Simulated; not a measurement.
# SnCBH7, PBE: a self-consistent calculation at fixed positions

Program: an electronic-structure code (development build), plane waves with its own PAW datasets. The system is an isolated atom, molecule or cluster in a periodic box.

## Input

Lengths are in Å, energies in eV and positions fractional. Keys for the starting density, mixing and convergence are left out.

```yaml
crystal:
  lattice:
    - [10.89146, 0.0, 0.0]
    - [0.0, 11.231646, 0.0]
    - [0.0, 0.0, 12.811972]
  atoms:
    - { symbol: Sn, position: [0.474480666, 0.513930088, 0.393171232] }
    - { symbol: C, position: [0.463373322, 0.450812905, 0.551399496] }
    - { symbol: B, position: [0.544078556, 0.53454438, 0.624534596] }
    - { symbol: H, position: [0.382454395, 0.639874018, 0.372828844] }
    - { symbol: H, position: [0.429274703, 0.403690915, 0.314632763] }
    - { symbol: H, position: [0.629887459, 0.545764118, 0.368721834] }
    - { symbol: H, position: [0.370112541, 0.451269451, 0.57590624] }
    - { symbol: H, position: [0.502812335, 0.358902517, 0.557896222] }
    - { symbol: H, position: [0.529068555, 0.641097483, 0.622237972] }
    - { symbol: H, position: [0.615329089, 0.496702909, 0.685367237] }
kpoints:
  mp_grid: { grid: [1, 1, 1], shift: [0.0, 0.0, 0.0] }
magnetization:
  spin_polarized: false
scf:
  occupations: { method: fixed }
  lower_state_search: "off"
hamiltonian:
  pseudopotentials: { kind: paw }
  xc: pbe
basis:
  ecutwfc: 420
```

## Result

- Free energy: -6540.5741 eV per cell, -654.0574 eV per atom (its zero depends on the PAW datasets)
- Valence electrons: 28
- k-points at the start of the run: 1
- Spin: not polarised

Electrons near each atom are the smooth valence density's integral over a sphere (radii in Å: Sn 1.40, C 1.06, B 1.15, H 0.66). The spheres may overlap, only waves up to 11 Å⁻¹ are summed, and the values aren't ionic charges.

| Atom | Electrons |
|---|---|
| Sn 1 | 12.58 |
| C 2 | 4.38 |
| B 3 | 3.26 |
| H 4 | 0.64 |
| H 5 | 0.68 |
| H 6 | 0.64 |
| H 7 | 0.89 |
| H 8 | 0.83 |
| H 9 | 0.79 |
| H 10 | 0.81 |

Long-wave Fourier components of the smooth valence density, as its integral over the cell times exp(-iG·r), in electrons:

| h k l | d, Å | Re | Im |
|---|---|---|---|
| 0 0 1 | 12.812 | -20.8 | -5.07 |
| 0 1 0 | 11.232 | -25.1 | 0.81 |
| 1 0 0 | 10.892 | -25.1 | -2.41 |
| 0 1 1 | 8.446 | 19.5 | 4.55 |
| 0 1 -1 | 8.446 | 18.0 | -5.20 |
| 1 0 1 | 8.298 | 16.6 | 6.94 |
| 1 0 -1 | 8.298 | 21.1 | -2.46 |
| 1 1 0 | 7.819 | 22.1 | 1.44 |
| 1 -1 0 | 7.819 | 23.1 | 2.63 |
| 1 1 1 | 6.674 | -15.3 | -6.83 |
| 1 1 -1 | 6.674 | -18.1 | 3.28 |
| 1 -1 1 | 6.674 | -14.9 | -6.31 |
| 1 -1 -1 | 6.674 | -19.8 | 2.00 |
| 0 0 2 | 6.406 | 5.38 | 6.73 |

This state isn't known to be the ground state.
